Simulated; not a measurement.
# Co2P2S2, a composed functional: a self-consistent calculation at fixed positions

Program: an electronic-structure code (development build), plane waves with its own PAW datasets. The cell is a known structure type with other elements put in, at an estimated volume. It was generated, and needn't be a real material.

## Input

Lengths are in Å, energies in eV and positions fractional. Keys for the starting density, mixing and convergence are left out.

```yaml
crystal:
  lattice:
    - [4.495184, 0.0, 0.0]
    - [0.0, 5.40270825, 0.0]
    - [-0.01148582, 0.0, 3.28963358]
  atoms:
    - { symbol: Co, position: [0.24824, 0.0, 0.2448] }
    - { symbol: Co, position: [0.75176, 0.5, 0.7552] }
    - { symbol: P, position: [0.04766, 0.37149, 0.25547] }
    - { symbol: P, position: [0.95234, 0.87149, 0.74453] }
    - { symbol: S, position: [0.44104, 0.62236, 0.24239] }
    - { symbol: S, position: [0.55896, 0.12236, 0.75761] }
kpoints:
  mp_grid: { grid: [4, 4, 6], shift: [0.0, 0.0, 0.5] }
magnetization:
  spin_polarized: false
scf:
  occupations: { method: fermi_dirac }
  lower_state_search: "off"
hamiltonian:
  pseudopotentials: { kind: paw }
  xc:
    exchange: { pbe: { weight: 1.0, kappa: 0.817, mu: 0.2051 } }
    correlation: lyp
basis:
  ecutwfc: 420
```

## Result

- Free energy: -13554.0975 eV per cell, -2259.0163 eV per atom (its zero depends on the PAW datasets)
- Energy extrapolated to zero smearing: -13554.0910 eV per cell
- Valence electrons: 56
- k-points at the start of the run: 36
- Spin: not polarised

Electrons near each atom are the smooth valence density's integral over a sphere (radii in Å: Co 1.39, P 1.39, S 1.32). The spheres may overlap, only waves up to 11 Å⁻¹ are summed, and the values aren't ionic charges.

| Atom | Electrons |
|---|---|
| Co 1 | 17.60 |
| Co 2 | 17.60 |
| P 3 | 4.93 |
| P 4 | 4.93 |
| S 5 | 5.64 |
| S 6 | 5.64 |

Long-wave Fourier components of the smooth valence density, as the integral over the cell of the density times exp(-iG·r), in electrons:

| h k l | d, Å | Re | Im |
|---|---|---|---|
| 1 0 0 | 4.495 | -1.27 | 0.00 |
| 1 1 0 | 3.455 | 0.62 | -24.4 |
| 1 -1 0 | 3.455 | -0.62 | -24.4 |
| 0 0 1 | 3.290 | 1.01 | 0.00 |
| 0 1 1 | 2.810 | 1.01 | -19.0 |
| 0 1 -1 | 2.810 | -1.01 | 19.0 |
| 0 2 0 | 2.701 | 23.9 | -1.60 |
| 1 0 -1 | 2.659 | 25.7 | 0.00 |
| 1 0 1 | 2.650 | -26.1 | 0.00 |
| 1 1 -1 | 2.386 | 3.32 | 0.54 |
| 1 -1 -1 | 2.386 | -3.32 | 0.54 |
| 1 1 1 | 2.379 | -3.19 | -1.93 |
| 1 -1 1 | 2.379 | 3.19 | -1.93 |
| 1 2 0 | 2.315 | 0.14 | 4.30 |

This state isn't known to be the ground state. Spin polarisation was switched off, and a magnetic state may lie much lower.
